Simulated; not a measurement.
# OsO2K2Br4, PBE: a self-consistent calculation at fixed positions

Program: an electronic-structure code (development build), plane waves with its own PAW datasets. The cell is a known structure type with other elements put in, then strained and with its atoms displaced. It was generated, and needn't be a real material.

## Input

Lengths are in Å, energies in eV and positions fractional. Keys for the starting density, mixing and convergence are left out.

```yaml
crystal:
  lattice:
    - [-3.634067, 3.687998, 4.585304]
    - [3.702075, -3.65197, 4.610851]
    - [3.544851, 3.562754, -4.556523]
  atoms:
    - { symbol: Os, position: [0.996857, 0.999323, 0.000514] }
    - { symbol: O, position: [0.214627, 0.220512, 0.01198] }
    - { symbol: O, position: [0.788317, 0.784874, 0.001223] }
    - { symbol: K, position: [0.750923, 0.247448, 0.494273] }
    - { symbol: K, position: [0.261585, 0.759221, 0.503275] }
    - { symbol: Br, position: [0.230426, 0.229623, 0.460905] }
    - { symbol: Br, position: [0.235546, 0.77, 0.00022] }
    - { symbol: Br, position: [0.770055, 0.768801, 0.539161] }
    - { symbol: Br, position: [0.773727, 0.22998, 0.998135] }
kpoints:
  mp_grid: { grid: [3, 3, 4], shift: [0.5, 0.5, 0.0] }
magnetization:
  spin_polarized: false
scf:
  occupations: { method: fermi_dirac }
  lower_state_search: "off"
hamiltonian:
  pseudopotentials: { kind: paw }
  xc: pbe
basis:
  ecutwfc: 420
```

## Result

- Free energy: -26730.4530 eV per cell, -2970.0503 eV per atom (its zero depends on the PAW datasets)
- Energy extrapolated to zero smearing: -26730.4191 eV per cell
- Valence electrons: 74
- k-points at the start of the run: 19
- Spin: not polarised

Electrons near each atom are the smooth valence density's integral over a sphere (radii in Å: Os 1.40, O 0.95, K 1.40, Br 1.40). The spheres may overlap, only waves up to 11 Å⁻¹ are summed, and the values aren't ionic charges.

| Atom | Electrons |
|---|---|
| Os 1 | 15.26 |
| O 2 | 5.45 |
| O 3 | 5.46 |
| K 4 | 7.80 |
| K 5 | 7.80 |
| Br 6 | 6.27 |
| Br 7 | 6.20 |
| Br 8 | 6.26 |
| Br 9 | 6.25 |

Long-wave Fourier components of the smooth valence density, as its integral over the cell times exp(-iG·r), in electrons:

| h k l | d, Å | Re | Im |
|---|---|---|---|
| 0 1 0 | 5.733 | 18.8 | 0.02 |
| 1 0 0 | 5.715 | 18.0 | 0.19 |
| 0 1 -1 | 5.670 | 18.3 | 0.18 |
| 1 0 -1 | 5.649 | 18.9 | 0.32 |
| 1 -1 0 | 5.189 | 9.96 | 0.77 |
| 0 0 1 | 5.062 | 9.89 | -0.55 |
| 1 1 -1 | 4.598 | 8.62 | 0.80 |
| 1 -1 1 | 3.624 | 17.0 | -0.10 |
| 1 -1 -1 | 3.622 | 17.0 | 0.67 |
| 0 2 -1 | 3.450 | 12.8 | -0.41 |
| 2 0 -1 | 3.433 | 12.9 | -0.31 |
| 1 1 0 | 3.431 | 12.7 | -0.44 |
| 1 1 -2 | 3.376 | 12.7 | -1.31 |
| 1 -2 0 | 3.093 | 8.74 | 0.21 |

This state isn't known to be the ground state.
